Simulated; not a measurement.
# Sc5Au4Si5Ge, r2SCAN: a self-consistent calculation at fixed positions

Program: an electronic-structure code (development build), plane waves with its own PAW datasets. The cell is a crystal's, with a point defect. It was generated, and needn't be a real material.

## Input

Lengths are in Å, energies in eV and positions fractional. Keys for the starting density, mixing and convergence are left out.

```yaml
crystal:
  lattice:
    - [-2.024902, 4.80234, 6.66061]
    - [4.031165, -0.017549, 0.006984]
    - [1.983155, 4.752869, -6.637663]
  atoms:
    - { symbol: Sc, position: [0.997012, 0.010833, 0.003429] }
    - { symbol: Sc, position: [0.27672, 0.271483, 0.72141] }
    - { symbol: Sc, position: [0.734224, 0.745526, 0.278739] }
    - { symbol: Sc, position: [0.663985, 0.504503, 0.666291] }
    - { symbol: Sc, position: [0.322096, 0.498343, 0.325387] }
    - { symbol: Au, position: [0.429203, 0.158898, 0.098171] }
    - { symbol: Au, position: [0.897286, 0.165502, 0.565332] }
    - { symbol: Au, position: [0.564329, 0.832448, 0.89651] }
    - { symbol: Au, position: [0.097437, 0.827592, 0.432837] }
    - { symbol: Si, position: [0.731372, 0.35673, 0.01955] }
    - { symbol: Ge, position: [0.980629, 0.362118, 0.267035] }
    - { symbol: Si, position: [0.263981, 0.647359, 0.978579] }
    - { symbol: Si, position: [0.028295, 0.655123, 0.721727] }
    - { symbol: Si, position: [0.415188, 0.900903, 0.585451] }
    - { symbol: Si, position: [0.595995, 0.082181, 0.416341] }
kpoints:
  mp_grid: { grid: [3, 5, 3], shift: [0.0, 0.5, 0.0] }
magnetization:
  spin_polarized: false
scf:
  occupations: { method: fermi_dirac, width: 0.1074 }
  lower_state_search: "off"
hamiltonian:
  pseudopotentials: { kind: paw }
  xc: r2scan
basis:
  ecutwfc: 500
```

## Result

- Free energy: -70865.4746 eV per cell, -4724.3650 eV per atom (its zero depends on the PAW datasets)
- Energy extrapolated to zero smearing: -70865.3594 eV per cell
- Valence electrons: 165
- k-points at the start of the run: 23
- Spin: not polarised

Electrons near each atom are the smooth valence density's integral over a sphere (radii in Å: Sc 1.40, Au 1.40, Si 1.40, Ge 1.40). The spheres may overlap, only waves up to 11 Å⁻¹ are summed, and the values aren't ionic charges.

| Atom | Electrons |
|---|---|
| Sc 1 | 9.36 |
| Sc 2 | 9.65 |
| Sc 3 | 9.63 |
| Sc 4 | 9.61 |
| Sc 5 | 9.61 |
| Au 6 | 18.14 |
| Au 7 | 18.22 |
| Au 8 | 18.17 |
| Au 9 | 18.23 |
| Si 10 | 3.65 |
| Ge 11 | 13.47 |
| Si 12 | 3.68 |
| Si 13 | 3.70 |
| Si 14 | 3.81 |
| Si 15 | 3.82 |

Long-wave Fourier components of the smooth valence density, as its integral over the cell times exp(-iG·r), in electrons:

| h k l | d, Å | Re | Im |
|---|---|---|---|
| 1 0 0 | 7.779 | 4.15 | 0.88 |
| 0 0 1 | 7.743 | -8.12 | -9.83 |
| 1 0 -1 | 6.652 | -25.9 | 10.5 |
| 1 0 1 | 4.777 | -39.0 | -12.7 |
| 2 0 -1 | 4.030 | 4.31 | 8.36 |
| 1 0 -2 | 4.015 | 0.77 | -2.41 |
| 2 0 0 | 3.889 | 22.2 | 3.38 |
| 0 0 2 | 3.872 | 5.32 | 1.43 |
| 0 1 0 | 3.862 | 11.9 | -6.23 |
| 1 -1 -1 | 3.854 | 9.98 | -7.75 |
| 1 -1 0 | 3.726 | 7.61 | 7.69 |
| 0 1 1 | 3.703 | 9.22 | 4.91 |
| 2 0 -2 | 3.326 | -8.82 | -3.61 |
| 0 1 -1 | 3.252 | 10.5 | -5.16 |

This state isn't known to be the ground state.
